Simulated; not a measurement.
# Sb8Zn4, a composed functional: a self-consistent calculation at fixed positions

Program: an electronic-structure code (development build), plane waves with its own PAW datasets. The cell is a known structure type with other elements put in, then strained and with its atoms displaced. It was generated, and needn't be a real material.

## Input

Lengths are in Å, energies in eV and positions fractional. Keys for the starting density, mixing and convergence are left out.

```yaml
crystal:
  lattice:
    - [-5.485779, -0.097935, 0.235677]
    - [2.331769, 0.051884, 9.51559]
    - [2.830714, 4.830471, -0.116339]
  atoms:
    - { symbol: Sb, position: [0.546956, 0.099048, 0.261177] }
    - { symbol: Sb, position: [0.694149, 0.393999, 0.248668] }
    - { symbol: Sb, position: [0.454343, 0.900689, 0.738995] }
    - { symbol: Sb, position: [0.283766, 0.598077, 0.747648] }
    - { symbol: Zn, position: [0.016489, 0.009011, 0.257897] }
    - { symbol: Zn, position: [0.218314, 0.497603, 0.223619] }
    - { symbol: Zn, position: [0.982774, 0.999019, 0.746304] }
    - { symbol: Zn, position: [0.770516, 0.494659, 0.762563] }
    - { symbol: Sb, position: [0.283051, 0.250516, 0.608569] }
    - { symbol: Sb, position: [0.937166, 0.244938, 0.901065] }
    - { symbol: Sb, position: [0.682366, 0.752802, 0.406709] }
    - { symbol: Sb, position: [0.020202, 0.742175, 0.067268] }
kpoints:
  mp_grid: { grid: [4, 2, 4], shift: [0.5, 0.0, 0.5] }
magnetization:
  spin_polarized: false
scf:
  occupations: { method: cold, width: 0.1922 }
  lower_state_search: "off"
hamiltonian:
  pseudopotentials: { kind: paw }
  xc: { exchange: { rpbe: 0.37, pbe: 0.63 }, correlation: lyp }
basis:
  ecutwfc: 420
```

## Result

- Free energy: -65148.0958 eV per cell, -5429.0080 eV per atom (its zero depends on the PAW datasets)
- Energy extrapolated to zero smearing: -65148.0957 eV per cell
- Valence electrons: 168
- k-points at the start of the run: 16
- Spin: not polarised

Electrons near each atom are the smooth valence density's integral over a sphere (radii in Å: Sb 1.40, Zn 1.40). The spheres may overlap, only waves up to 11 Å⁻¹ are summed, and the values aren't ionic charges.

| Atom | Electrons |
|---|---|
| Sb 1 | 13.14 |
| Sb 2 | 13.11 |
| Sb 3 | 13.12 |
| Sb 4 | 13.09 |
| Zn 5 | 11.34 |
| Zn 6 | 11.40 |
| Zn 7 | 11.39 |
| Zn 8 | 11.43 |
| Sb 9 | 13.10 |
| Sb 10 | 13.15 |
| Sb 11 | 13.07 |
| Sb 12 | 13.12 |

Long-wave Fourier components of the smooth valence density, as its integral over the cell times exp(-iG·r), in electrons:

| h k l | d, Å | Re | Im |
|---|---|---|---|
| 0 1 0 | 9.607 | 0.25 | -1.69 |
| 0 2 0 | 4.803 | 7.89 | -1.10 |
| 0 0 1 | 4.779 | 1.39 | 3.06 |
| 1 0 -1 | 4.761 | 9.52 | -1.80 |
| 1 0 0 | 4.621 | 9.76 | 2.01 |
| 1 -1 -1 | 4.598 | -4.56 | -2.34 |
| 1 -1 0 | 4.465 | 2.26 | 2.27 |
| 0 1 1 | 4.284 | -7.18 | 0.17 |
| 0 1 -1 | 4.274 | -2.19 | 0.41 |
| 1 1 -1 | 3.997 | -6.03 | 3.33 |
| 1 1 0 | 3.917 | 4.88 | -0.04 |
| 1 -2 -1 | 3.722 | 11.3 | 0.78 |
| 1 -2 0 | 3.648 | 14.2 | 1.16 |
| 0 2 1 | 3.393 | -1.11 | -2.76 |

This state isn't known to be the ground state.
